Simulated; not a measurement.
# C6N2Br2, r2SCAN: a self-consistent calculation at fixed positions

Program: an electronic-structure code (development build), plane waves with its own PAW datasets. The cell is disordered. It was generated, and needn't be a real material.

## Input

Lengths are in Å, energies in eV and positions fractional. Keys for the starting density, mixing and convergence are left out.

```yaml
crystal:
  lattice:
    - [5.630903, 0.671352, 1.442791]
    - [-0.3628, 5.825332, -0.300391]
    - [-0.79565, 0.028271, 5.982766]
  atoms:
    - { symbol: C, position: [0.157621, 0.067296, 0.511959] }
    - { symbol: C, position: [0.373793, 0.887436, 0.818647] }
    - { symbol: C, position: [0.540754, 0.251067, 0.555479] }
    - { symbol: C, position: [0.927051, 0.450309, 0.517703] }
    - { symbol: C, position: [0.754548, 0.050402, 0.022413] }
    - { symbol: C, position: [0.794255, 0.866889, 0.626792] }
    - { symbol: "N", position: [0.521266, 0.861523, 0.338617] }
    - { symbol: "N", position: [0.07214, 0.790771, 0.141446] }
    - { symbol: Br, position: [0.690403, 0.541304, 0.977247] }
    - { symbol: Br, position: [0.186912, 0.299671, 0.083224] }
kpoints:
  mp_grid: { grid: [3, 3, 3], shift: [0.0, 0.5, 0.5] }
magnetization:
  spin_polarized: false
scf:
  occupations: { method: fermi_dirac }
  lower_state_search: "off"
hamiltonian:
  pseudopotentials: { kind: paw }
  xc: r2scan
basis:
  ecutwfc: 500
```

## Result

- Free energy: -7816.0249 eV per cell, -781.6025 eV per atom (its zero depends on the PAW datasets)
- Energy extrapolated to zero smearing: -7815.8811 eV per cell
- Valence electrons: 48
- k-points at the start of the run: 14
- Spin: not polarised

Electrons near each atom are the smooth valence density's integral over a sphere (radii in Å: C 1.06, N 1.02, Br 1.40). The spheres may overlap, only waves up to 11 Å⁻¹ are summed, and the values aren't ionic charges.

| Atom | Electrons |
|---|---|
| C 1 | 2.82 |
| C 2 | 2.79 |
| C 3 | 2.80 |
| C 4 | 2.80 |
| C 5 | 2.79 |
| C 6 | 2.84 |
| N 7 | 4.06 |
| N 8 | 4.05 |
| Br 9 | 5.78 |
| Br 10 | 5.78 |

Long-wave Fourier components of the smooth valence density, as its integral over the cell times exp(-iG·r), in electrons:

| h k l | d, Å | Re | Im |
|---|---|---|---|
| 0 0 1 | 5.988 | 3.28 | -2.57 |
| 0 1 0 | 5.834 | 4.76 | 1.82 |
| 1 0 0 | 5.804 | -0.02 | 2.30 |
| 1 0 1 | 4.442 | -2.12 | -2.71 |
| 0 1 -1 | 4.272 | -5.03 | 1.47 |
| 1 1 0 | 4.214 | -5.77 | -4.12 |
| 0 1 1 | 4.091 | -2.42 | 1.23 |
| 1 -1 0 | 4.021 | 0.75 | -2.09 |
| 1 0 -1 | 3.938 | 4.70 | 1.69 |
| 1 1 1 | 3.540 | 3.65 | 2.03 |
| 1 -1 1 | 3.528 | 4.83 | 0.95 |
| 1 1 -1 | 3.359 | 1.61 | -0.08 |
| 1 -1 -1 | 3.176 | 0.40 | 0.15 |
| 0 0 2 | 2.994 | 8.17 | -4.96 |

This state isn't known to be the ground state.
